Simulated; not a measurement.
# VO2Li, HSE06: a self-consistent calculation at fixed positions

Program: an electronic-structure code (development build), plane waves with its own PAW datasets. The cell matches entry 1529719 of the Crystallography Open Database, at 0.986 times its volume per atom.

## Input

Lengths are in Å, energies in eV and positions fractional. Keys for the starting density, mixing and convergence are left out.

```yaml
crystal:
  lattice:
    - [1.41219597, 0.81533375, 4.90206653]
    - [-1.41219597, 0.81533375, 4.90206653]
    - [0.0, -1.63066751, 4.90206653]
  atoms:
    - { symbol: V, position: [0.5, 0.5, 0.5], spin: 2.0 }
    - { symbol: O, position: [0.2418, 0.2418, 0.2418] }
    - { symbol: O, position: [0.7582, 0.7582, 0.7582] }
    - { symbol: Li, position: [0.0, 0.0, 0.0] }
kpoints:
  mp_grid: { grid: [7, 7, 7], shift: [0, 0, 0] }
magnetization:
  spin_polarized: true
scf:
  occupations: { method: fermi_dirac }
hamiltonian:
  pseudopotentials: { kind: paw }
  xc: hse06
basis:
  ecutwfc: 420
```

## Result

- Free energy: -4255.1180 eV per cell, -1063.7795 eV per atom (its zero depends on the PAW datasets)
- Energy extrapolated to zero smearing: -4255.1180 eV per cell
- Valence electrons: 28
- k-points at the start of the run: 44
- Spin: collinear
- Total spin moment of the cell: about 2.0 μB

Electrons near each atom are the smooth valence density's integral over a sphere (radii in Å: V 1.40, O 0.95, Li 1.40). The spheres may overlap, only waves up to 11 Å⁻¹ are summed, and the values aren't ionic charges. The spin moments are the program's own, from other spheres that don't overlap.

| Atom | Electrons | Spin moment, μB |
|---|---|---|
| V 1 | 13.32 | 1.50 |
| O 2 | 5.86 | 0.04 |
| O 3 | 5.86 | 0.04 |
| Li 4 | 3.40 | 0.00 |

Long-wave Fourier components of the smooth valence density, as its integral over the cell times exp(-iG·r), in electrons:

| h k l | d, Å | Re | Im |
|---|---|---|---|
| 1 1 1 | 4.902 | -9.95 | 0.00 |
| 2 2 2 | 2.451 | 1.41 | 0.00 |
| 0 1 0 | 2.413 | -4.85 | 0.00 |
| 1 0 0 | 2.413 | -4.85 | 0.00 |
| 0 0 1 | 2.413 | -4.85 | 0.00 |
| 0 1 1 | 2.321 | 1.01 | 0.00 |
| 1 1 0 | 2.321 | 1.01 | 0.00 |
| 1 0 1 | 2.321 | 1.01 | 0.00 |
| 1 2 1 | 2.037 | 13.5 | 0.00 |
| 2 1 1 | 2.037 | 13.5 | 0.00 |
| 1 1 2 | 2.037 | 13.5 | 0.00 |
| 1 2 2 | 1.881 | -2.51 | 0.00 |
| 2 2 1 | 1.881 | -2.51 | 0.00 |
| 2 1 2 | 1.881 | -2.51 | 0.00 |

This state isn't known to be the ground state. A hybrid can settle in a wrong state on a partly filled d or f shell, so these values are doubtful.
